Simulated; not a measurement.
# Sb2Te4Cu4, r2SCAN: a self-consistent calculation at fixed positions

Program: an electronic-structure code (development build), plane waves with its own PAW datasets. The cell is a known structure type with other elements put in, then strained and with its atoms displaced. It was generated, and needn't be a real material.

## Input

Lengths are in Å, energies in eV and positions fractional. Keys for the starting density, mixing and convergence are left out.

```yaml
crystal:
  lattice:
    - [3.936775, -0.122454, -0.028209]
    - [-2.074436, 3.500182, 0.023713]
    - [-0.112993, 0.044443, 16.10734]
  atoms:
    - { symbol: Sb, position: [0.303348, 0.665248, 0.249324] }
    - { symbol: Sb, position: [0.651201, 0.304105, 0.757215] }
    - { symbol: Te, position: [0.344952, 0.686782, 0.591717] }
    - { symbol: Te, position: [0.700834, 0.337324, 0.080892] }
    - { symbol: Te, position: [0.272928, 0.554572, 0.929878] }
    - { symbol: Te, position: [0.65277, 0.275537, 0.409963] }
    - { symbol: Cu, position: [0.025623, 0.974546, 0.161697] }
    - { symbol: Cu, position: [0.991886, 0.991866, 0.671225] }
    - { symbol: Cu, position: [0.021873, 0.011674, 0.330033] }
    - { symbol: Cu, position: [0.913222, 0.942365, 0.843657] }
kpoints:
  mp_grid: { grid: [5, 5, 2], shift: [0.0, 0.5, 0.5] }
magnetization:
  spin_polarized: false
scf:
  occupations: { method: fermi_dirac, width: 0.1382 }
  lower_state_search: "off"
hamiltonian:
  pseudopotentials: { kind: paw }
  xc: r2scan
basis:
  ecutwfc: 500
```

## Result

- Free energy: -67502.1272 eV per cell, -6750.2127 eV per atom (its zero depends on the PAW datasets)
- Energy extrapolated to zero smearing: -67502.0017 eV per cell
- Valence electrons: 170
- k-points at the start of the run: 25
- Spin: not polarised

Electrons near each atom are the smooth valence density's integral over a sphere (radii in Å: Sb 1.40, Te 1.40, Cu 1.40). The spheres may overlap, only waves up to 11 Å⁻¹ are summed, and the values aren't ionic charges.

| Atom | Electrons |
|---|---|
| Sb 1 | 13.16 |
| Sb 2 | 13.14 |
| Te 3 | 14.12 |
| Te 4 | 14.14 |
| Te 5 | 14.14 |
| Te 6 | 14.13 |
| Cu 7 | 18.77 |
| Cu 8 | 18.76 |
| Cu 9 | 18.85 |
| Cu 10 | 18.72 |

Long-wave Fourier components of the smooth valence density, as its integral over the cell times exp(-iG·r), in electrons:

| h k l | d, Å | Re | Im |
|---|---|---|---|
| 0 0 1 | 16.106 | 4.56 | -1.08 |
| 0 0 2 | 8.053 | -32.9 | 0.50 |
| 0 0 3 | 5.369 | 6.07 | 0.99 |
| 0 0 4 | 4.027 | -35.7 | 1.21 |
| 1 -1 0 | 3.506 | 26.5 | 0.23 |
| 1 -1 -1 | 3.437 | 13.1 | -4.02 |
| 0 1 0 | 3.434 | 31.2 | 0.71 |
| 1 -1 1 | 3.416 | -4.40 | 4.60 |
| 0 1 1 | 3.362 | -10.6 | -1.81 |
| 0 1 -1 | 3.355 | -4.51 | 2.15 |
| 1 0 0 | 3.324 | 33.5 | 2.42 |
| 1 0 -1 | 3.262 | 15.8 | 6.66 |
| 1 0 1 | 3.249 | -3.86 | 0.14 |
| 1 -1 -2 | 3.232 | -21.6 | 1.70 |

This state isn't known to be the ground state.
